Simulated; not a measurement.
# Si2Ir2Tb, a composed functional: a self-consistent calculation at fixed positions

Program: an electronic-structure code (development build), plane waves with its own PAW datasets. The cell matches entry 1538571 of the Crystallography Open Database, at 0.999 times its volume per atom.

## Input

Lengths are in Å, energies in eV and positions fractional. Keys for the starting density, mixing and convergence are left out.

```yaml
crystal:
  lattice:
    - [0.0, 4.038902, 0.0]
    - [4.038902, 0.0, 0.0]
    - [2.019451, 2.019451, -4.96865]
  atoms:
    - { symbol: Si, position: [0.372, 0.372, 0.256] }
    - { symbol: Si, position: [0.628, 0.628, 0.744] }
    - { symbol: Ir, position: [0.75, 0.25, 0.5] }
    - { symbol: Ir, position: [0.25, 0.75, 0.5] }
    - { symbol: Tb, position: [0.0, 0.0, 0.0] }
kpoints:
  mp_grid: { grid: [5, 5, 4], shift: [0.5, 0.5, 0.0] }
magnetization:
  spin_polarized: false
scf:
  occupations: { method: fermi_dirac }
  lower_state_search: "off"
hamiltonian:
  pseudopotentials: { kind: paw }
  xc: { exchange: rpw86, correlation: pbe }
basis:
  ecutwfc: 420
```

## Result

- Free energy: -35327.3903 eV per cell, -7065.4781 eV per atom (its zero depends on the PAW datasets)
- Energy extrapolated to zero smearing: -35327.0480 eV per cell
- Valence electrons: 61
- k-points at the start of the run: 33
- Spin: not polarised

Electrons near each atom are the smooth valence density's integral over a sphere (radii in Å: Si 1.40, Ir 1.40, Tb 1.40). The spheres may overlap, only waves up to 11 Å⁻¹ are summed, and the values aren't ionic charges.

| Atom | Electrons |
|---|---|
| Si 1 | 4.22 |
| Si 2 | 4.22 |
| Ir 3 | 16.38 |
| Ir 4 | 16.38 |
| Tb 5 | 16.92 |

Long-wave Fourier components of the smooth valence density, as its integral over the cell times exp(-iG·r), in electrons:

| h k l | d, Å | Re | Im |
|---|---|---|---|
| 0 0 1 | 4.969 | -12.4 | 0.00 |
| 0 1 0 | 3.742 | 11.0 | 0.00 |
| 0 1 1 | 3.742 | 11.0 | 0.00 |
| 1 0 0 | 3.742 | 11.0 | 0.00 |
| 1 0 1 | 3.742 | 11.0 | 0.00 |
| 1 1 1 | 2.856 | -5.89 | 0.00 |
| 1 -1 0 | 2.856 | -5.89 | 0.00 |
| 0 1 2 | 2.561 | 11.1 | 0.00 |
| 0 1 -1 | 2.561 | 11.1 | 0.00 |
| 1 0 2 | 2.561 | 11.1 | 0.00 |
| 1 0 -1 | 2.561 | 11.1 | 0.00 |
| 0 0 2 | 2.484 | 24.5 | 0.00 |
| 1 1 0 | 2.476 | 25.7 | 0.00 |
| 1 1 2 | 2.476 | 25.7 | 0.00 |

A later search on this cell and these settings reached a state 3.5 meV per atom lower, so the state above isn't the ground state.
